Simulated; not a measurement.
# Ca3NP, a composed functional: a self-consistent calculation at fixed positions

Program: an electronic-structure code (development build), plane waves with its own PAW datasets. The cell matches entry 1527232 of the Crystallography Open Database, at 1.001 times its volume per atom.

## Input

Lengths are in Å, energies in eV and positions fractional. Keys for the starting density, mixing and convergence are left out.

```yaml
crystal:
  lattice:
    - [4.731899, 0.0, 0.0]
    - [0.0, 4.731899, 0.0]
    - [0.0, 0.0, 4.731899]
  atoms:
    - { symbol: Ca, position: [0.0, 0.5, 0.5] }
    - { symbol: Ca, position: [0.5, 0.0, 0.5] }
    - { symbol: Ca, position: [0.5, 0.5, 0.0] }
    - { symbol: "N", position: [0.5, 0.5, 0.5] }
    - { symbol: P, position: [0.0, 0.0, 0.0] }
kpoints:
  mp_grid: { grid: [2, 2, 2], shift: [0, 0, 0] }
magnetization:
  spin_polarized: false
scf:
  occupations: { method: cold, width: 0.1255 }
hamiltonian:
  pseudopotentials: { kind: paw }
  xc: { preset: r2scan0, exx: 0.394 }
basis:
  ecutwfc: 500
```

## Result

The hybrid ran on the mesh above. Its free energy and density were then corrected to a 4×4×4 mesh, by adding the change that an r2SCAN run showed between the two meshes.

- Free energy: -6613.3631 eV per cell, -1322.6726 eV per atom (its zero depends on the PAW datasets)
- Valence electrons: 40
- k-points at the start of the run: 4
- Spin: not polarised

Electrons near each atom are the smooth valence density's integral over a sphere (radii in Å: Ca 1.40, N 1.02, P 1.39). The spheres may overlap, only waves up to 11 Å⁻¹ are summed, and the values aren't ionic charges.

| Atom | Electrons |
|---|---|
| Ca 1 | 8.52 |
| Ca 2 | 8.52 |
| Ca 3 | 8.52 |
| N 4 | 4.91 |
| P 5 | 4.33 |

Long-wave Fourier components of the smooth valence density, as its integral over the cell times exp(-iG·r), in electrons:

| h k l | d, Å | Re | Im |
|---|---|---|---|
| 0 0 1 | 4.732 | -8.63 | 0.00 |
| 0 1 0 | 4.732 | -8.63 | 0.00 |
| 1 0 0 | 4.732 | -8.63 | 0.00 |
| 0 1 1 | 3.346 | 0.24 | 0.00 |
| 0 1 -1 | 3.346 | 0.24 | 0.00 |
| 1 0 1 | 3.346 | 0.24 | 0.00 |
| 1 0 -1 | 3.346 | 0.24 | 0.00 |
| 1 1 0 | 3.346 | 0.24 | 0.00 |
| 1 -1 0 | 3.346 | 0.24 | 0.00 |
| 1 1 1 | 2.732 | 13.6 | 0.00 |
| 1 1 -1 | 2.732 | 13.6 | 0.00 |
| 1 -1 1 | 2.732 | 13.6 | 0.00 |
| 1 -1 -1 | 2.732 | 13.6 | 0.00 |
| 0 0 2 | 2.366 | 16.9 | 0.00 |

This state isn't known to be the ground state.
